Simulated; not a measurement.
# Ba2H2I2, r2SCAN: a self-consistent calculation at fixed positions

Program: an electronic-structure code (development build), plane waves with its own PAW datasets. The cell is strained, with displaced atoms. It was generated, and needn't be a real material.

## Input

Lengths are in Å, energies in eV and positions fractional. Keys for the starting density, mixing and convergence are left out.

```yaml
crystal:
  lattice:
    - [4.954866, -0.070723, 0.015044]
    - [-0.070723, 4.763484, -0.053093]
    - [0.024513, -0.086512, 7.779178]
  atoms:
    - { symbol: Ba, position: [0.97838, 0.531078, 0.195964] }
    - { symbol: Ba, position: [0.527926, 0.002639, 0.806866] }
    - { symbol: H, position: [0.016369, 0.012616, 0.035716] }
    - { symbol: H, position: [0.458484, 0.413255, 0.003181] }
    - { symbol: I, position: [0.975302, 0.427339, 0.678824] }
    - { symbol: I, position: [0.463794, 0.978481, 0.308726] }
kpoints:
  mp_grid: { grid: [4, 4, 3], shift: [0.0, 0.0, 0.0] }
magnetization:
  spin_polarized: false
scf:
  occupations: { method: fermi_dirac }
  lower_state_search: "off"
hamiltonian:
  pseudopotentials: { kind: paw }
  xc: r2scan
basis:
  ecutwfc: 500
```

## Result

- Free energy: -27024.6624 eV per cell, -4504.1104 eV per atom (its zero depends on the PAW datasets)
- Energy extrapolated to zero smearing: -27024.6624 eV per cell
- Valence electrons: 56
- k-points at the start of the run: 26
- Spin: not polarised

Electrons near each atom are the smooth valence density's integral over a sphere (radii in Å: Ba 1.40, H 0.66, I 1.40). The spheres may overlap, only waves up to 11 Å⁻¹ are summed, and the values aren't ionic charges.

| Atom | Electrons |
|---|---|
| Ba 1 | 7.32 |
| Ba 2 | 7.33 |
| H 3 | 0.62 |
| H 4 | 0.63 |
| I 5 | 15.18 |
| I 6 | 15.17 |

Long-wave Fourier components of the smooth valence density, as its integral over the cell times exp(-iG·r), in electrons:

| h k l | d, Å | Re | Im |
|---|---|---|---|
| 0 0 1 | 7.778 | -4.70 | -0.82 |
| 1 0 0 | 4.953 | 0.25 | 0.61 |
| 0 1 0 | 4.761 | 1.54 | -3.71 |
| 1 0 1 | 4.189 | -5.74 | 13.2 |
| 1 0 -1 | 4.167 | 3.68 | -12.4 |
| 0 1 -1 | 4.101 | -7.08 | 13.8 |
| 0 1 1 | 4.021 | 8.19 | -10.8 |
| 0 0 2 | 3.889 | -22.5 | -1.61 |
| 1 -1 0 | 3.483 | -28.8 | 1.37 |
| 1 1 0 | 3.384 | -26.2 | -8.87 |
| 1 -1 1 | 3.203 | 1.96 | -1.10 |
| 1 -1 -1 | 3.155 | 12.9 | -1.85 |
| 1 1 -1 | 3.116 | 4.72 | 3.45 |
| 1 1 1 | 3.090 | 7.69 | 5.98 |

This state isn't known to be the ground state.
